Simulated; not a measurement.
# Gd4Os6Li4, PBE: a self-consistent calculation at fixed positions

Program: an electronic-structure code (development build), plane waves with its own PAW datasets. The cell is a known structure type with other elements put in, then strained and with its atoms displaced. It was generated, and needn't be a real material.

## Input

Lengths are in Å, energies in eV and positions fractional. Keys for the starting density, mixing and convergence are left out.

```yaml
crystal:
  lattice:
    - [4.404011, 0.024513, 0.02721]
    - [2.150416, -9.145414, -0.050529]
    - [-0.042238, -0.047302, -6.903063]
  atoms:
    - { symbol: Gd, position: [0.439682, 0.106299, 0.756904] }
    - { symbol: Gd, position: [0.553038, 0.883166, 0.254718] }
    - { symbol: Gd, position: [0.659338, 0.695181, 0.750995] }
    - { symbol: Gd, position: [0.336535, 0.32482, 0.274564] }
    - { symbol: Os, position: [0.048499, 0.896028, 0.941437] }
    - { symbol: Os, position: [0.911503, 0.129532, 0.413081] }
    - { symbol: Os, position: [0.934862, 0.129779, 0.074637] }
    - { symbol: Os, position: [0.093628, 0.866338, 0.565121] }
    - { symbol: Os, position: [0.294943, 0.440371, 0.756343] }
    - { symbol: Os, position: [0.760999, 0.560896, 0.234924] }
    - { symbol: Li, position: [0.177183, 0.615708, 0.444082] }
    - { symbol: Li, position: [0.81726, 0.371915, 0.925493] }
    - { symbol: Li, position: [0.790708, 0.398254, 0.566807] }
    - { symbol: Li, position: [0.177432, 0.61467, 0.050502] }
kpoints:
  mp_grid: { grid: [4, 2, 3], shift: [0.0, 0.0, 0.0] }
magnetization:
  spin_polarized: false
scf:
  occupations: { method: fermi_dirac }
  lower_state_search: "off"
hamiltonian:
  pseudopotentials: { kind: paw }
  xc: pbe
basis:
  ecutwfc: 420
```

## Result

- Free energy: -106421.0835 eV per cell, -7601.5060 eV per atom (its zero depends on the PAW datasets)
- Energy extrapolated to zero smearing: -106419.4278 eV per cell
- Valence electrons: 180
- k-points at the start of the run: 14
- Spin: not polarised

Electrons near each atom are the smooth valence density's integral over a sphere (radii in Å: Gd 1.40, Os 1.40, Li 1.40). The spheres may overlap, only waves up to 11 Å⁻¹ are summed, and the values aren't ionic charges.

| Atom | Electrons |
|---|---|
| Gd 1 | 15.81 |
| Gd 2 | 15.85 |
| Gd 3 | 15.87 |
| Gd 4 | 15.88 |
| Os 5 | 14.89 |
| Os 6 | 14.89 |
| Os 7 | 15.06 |
| Os 8 | 14.76 |
| Os 9 | 14.61 |
| Os 10 | 14.62 |
| Li 11 | 3.21 |
| Li 12 | 3.20 |
| Li 13 | 3.11 |
| Li 14 | 3.18 |

Long-wave Fourier components of the smooth valence density, as its integral over the cell times exp(-iG·r), in electrons:

| h k l | d, Å | Re | Im |
|---|---|---|---|
| 0 1 0 | 9.157 | 18.5 | 0.28 |
| 0 0 1 | 6.902 | 0.50 | -2.29 |
| 0 1 1 | 5.548 | -10.1 | -0.21 |
| 0 1 -1 | 5.476 | 13.7 | -0.74 |
| 0 2 0 | 4.578 | 5.47 | 2.08 |
| 1 0 0 | 4.292 | 4.30 | 0.70 |
| 1 1 0 | 4.271 | 1.50 | -0.01 |
| 0 2 1 | 3.840 | 10.4 | -2.81 |
| 0 2 -1 | 3.791 | 0.57 | -4.14 |
| 1 0 -1 | 3.670 | -11.3 | 9.22 |
| 1 1 -1 | 3.646 | 11.6 | -2.72 |
| 1 0 1 | 3.621 | 17.9 | -2.65 |
| 1 1 1 | 3.618 | -11.4 | -1.79 |
| 1 -1 0 | 3.590 | 27.6 | 0.93 |

This state isn't known to be the ground state.
